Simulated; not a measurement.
# Ba2FeO6W, r2SCAN: a self-consistent calculation at fixed positions

Program: an electronic-structure code (development build), plane waves with its own PAW datasets. The cell is a known structure type with other elements put in, then strained and with its atoms displaced. It was generated, and needn't be a real material.

## Input

Lengths are in Å, energies in eV and positions fractional. Keys for the starting density, mixing and convergence are left out.

```yaml
crystal:
  lattice:
    - [0.06202, 4.024043, 4.048593]
    - [4.044282, 0.039583, 4.07103]
    - [4.072756, 4.074954, 0.011109]
  atoms:
    - { symbol: Ba, position: [0.25878, 0.227736, 0.26201] }
    - { symbol: Ba, position: [0.755775, 0.722506, 0.721187] }
    - { symbol: Fe, position: [0.992797, 0.974407, 0.052135] }
    - { symbol: O, position: [0.693417, 0.295796, 0.246555] }
    - { symbol: O, position: [0.223887, 0.700871, 0.289151] }
    - { symbol: O, position: [0.206301, 0.748246, 0.750163] }
    - { symbol: O, position: [0.754984, 0.275418, 0.712996] }
    - { symbol: O, position: [0.248497, 0.215751, 0.766854] }
    - { symbol: O, position: [0.817729, 0.705992, 0.207201] }
    - { symbol: W, position: [0.477418, 0.509194, 0.512181] }
kpoints:
  mp_grid: { grid: [4, 4, 4], shift: [0.0, 0.0, 0.0] }
magnetization:
  spin_polarized: false
scf:
  occupations: { method: tetrahedron }
  lower_state_search: "off"
hamiltonian:
  pseudopotentials: { kind: paw }
  xc: r2scan
basis:
  ecutwfc: 500
```

## Result

- Free energy: -30230.5637 eV per cell, -3023.0564 eV per atom (its zero depends on the PAW datasets)
- Valence electrons: 86
- k-points at the start of the run: 36
- Spin: not polarised

Electrons near each atom are the smooth valence density's integral over a sphere (radii in Å: Ba 1.40, Fe 1.40, O 0.95, W 1.40). The spheres may overlap, only waves up to 11 Å⁻¹ are summed, and the values aren't ionic charges.

| Atom | Electrons |
|---|---|
| Ba 1 | 7.43 |
| Ba 2 | 7.45 |
| Fe 3 | 16.11 |
| O 4 | 5.75 |
| O 5 | 5.81 |
| O 6 | 5.73 |
| O 7 | 5.73 |
| O 8 | 5.69 |
| O 9 | 5.71 |
| W 10 | 12.96 |

Long-wave Fourier components of the smooth valence density, as its integral over the cell times exp(-iG·r), in electrons:

| h k l | d, Å | Re | Im |
|---|---|---|---|
| 1 1 1 | 4.705 | 5.13 | -1.53 |
| 0 0 1 | 4.688 | 0.73 | -3.50 |
| 0 1 0 | 4.644 | -1.33 | 2.62 |
| 1 0 0 | 4.609 | 6.36 | -1.30 |
| 1 1 0 | 4.054 | 20.9 | 5.07 |
| 1 0 1 | 4.029 | 21.0 | -1.72 |
| 0 1 1 | 4.027 | 21.5 | -0.29 |
| 1 1 2 | 2.881 | 13.9 | -5.14 |
| 1 2 1 | 2.869 | 15.1 | 0.19 |
| 0 1 -1 | 2.862 | 14.9 | 2.66 |
| 2 1 1 | 2.854 | 14.4 | 4.11 |
| 1 0 -1 | 2.845 | 15.0 | 5.20 |
| 1 -1 0 | 2.817 | 14.7 | -8.54 |
| 2 2 1 | 2.450 | 3.88 | 0.16 |

This state isn't known to be the ground state.
